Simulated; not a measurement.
# S4SnCdCu2, a composed functional: a self-consistent calculation at fixed positions

Program: an electronic-structure code (development build), plane waves with its own PAW datasets. The cell is a known structure type with other elements put in, at an estimated volume. It was generated, and needn't be a real material.

## Input

Lengths are in Å, energies in eV and positions fractional. Keys for the starting density, mixing and convergence are left out.

```yaml
crystal:
  lattice:
    - [0.0, 5.659473, 0.0]
    - [5.659473, 0.0, 0.0]
    - [2.829736, 2.829736, -5.531657]
  atoms:
    - { symbol: S, position: [0.39975, 0.39975, 0.7247] }
    - { symbol: S, position: [0.60025, 0.12445, 0.2753] }
    - { symbol: S, position: [0.87555, 0.87555, 0.7247] }
    - { symbol: S, position: [0.12445, 0.60025, 0.2753] }
    - { symbol: Sn, position: [0.5, 0.5, 0.0] }
    - { symbol: Cd, position: [0.0, 0.0, 0.0] }
    - { symbol: Cu, position: [0.75, 0.25, 0.5] }
    - { symbol: Cu, position: [0.25, 0.75, 0.5] }
kpoints:
  mp_grid: { grid: [2, 2, 2], shift: [0, 0, 0] }
magnetization:
  spin_polarized: false
scf:
  occupations: { method: fermi_dirac }
hamiltonian:
  pseudopotentials: { kind: paw }
  xc:
    exchange: pbe
    correlation: pbe
    exx: { coeff: 0.165, omega: 0.323 }
basis:
  ecutwfc: 420
```

## Result

The hybrid ran on the mesh above. Its free energy and density were then corrected to a 4×4×3 mesh, by adding the change that a PBE run showed between the two meshes.

- Free energy: -31146.0070 eV per cell, -3893.2509 eV per atom (its zero depends on the PAW datasets)
- Valence electrons: 96
- k-points at the start of the run: 4
- Spin: not polarised

Electrons near each atom are the smooth valence density's integral over a sphere (radii in Å: S 1.32, Sn 1.40, Cd 1.40, Cu 1.40). The spheres may overlap, only waves up to 11 Å⁻¹ are summed, and the values aren't ionic charges.

| Atom | Electrons |
|---|---|
| S 1 | 5.40 |
| S 2 | 5.40 |
| S 3 | 5.40 |
| S 4 | 5.40 |
| Sn 5 | 12.28 |
| Cd 6 | 18.64 |
| Cu 7 | 18.59 |
| Cu 8 | 18.59 |

Long-wave Fourier components of the smooth valence density, as its integral over the cell times exp(-iG·r), in electrons:

| h k l | d, Å | Re | Im |
|---|---|---|---|
| 0 0 1 | 5.532 | -8.93 | 0.00 |
| 0 1 1 | 5.038 | 5.07 | 0.00 |
| 1 0 1 | 5.038 | 5.07 | 0.00 |
| 0 1 0 | 5.038 | 5.07 | 0.00 |
| 1 0 0 | 5.038 | 5.07 | 0.00 |
| 1 1 1 | 4.002 | -6.90 | 0.00 |
| 1 -1 0 | 4.002 | -6.90 | 0.00 |
| 1 1 2 | 3.242 | 52.9 | -11.7 |
| 1 1 0 | 3.242 | 52.9 | 11.7 |
| 1 -1 1 | 3.242 | 52.9 | 11.7 |
| 1 -1 -1 | 3.242 | 52.9 | -11.7 |
| 0 1 2 | 3.090 | 6.22 | 0.00 |
| 0 1 -1 | 3.090 | 6.22 | 0.00 |
| 1 0 2 | 3.090 | 6.22 | 0.00 |

This state isn't known to be the ground state.
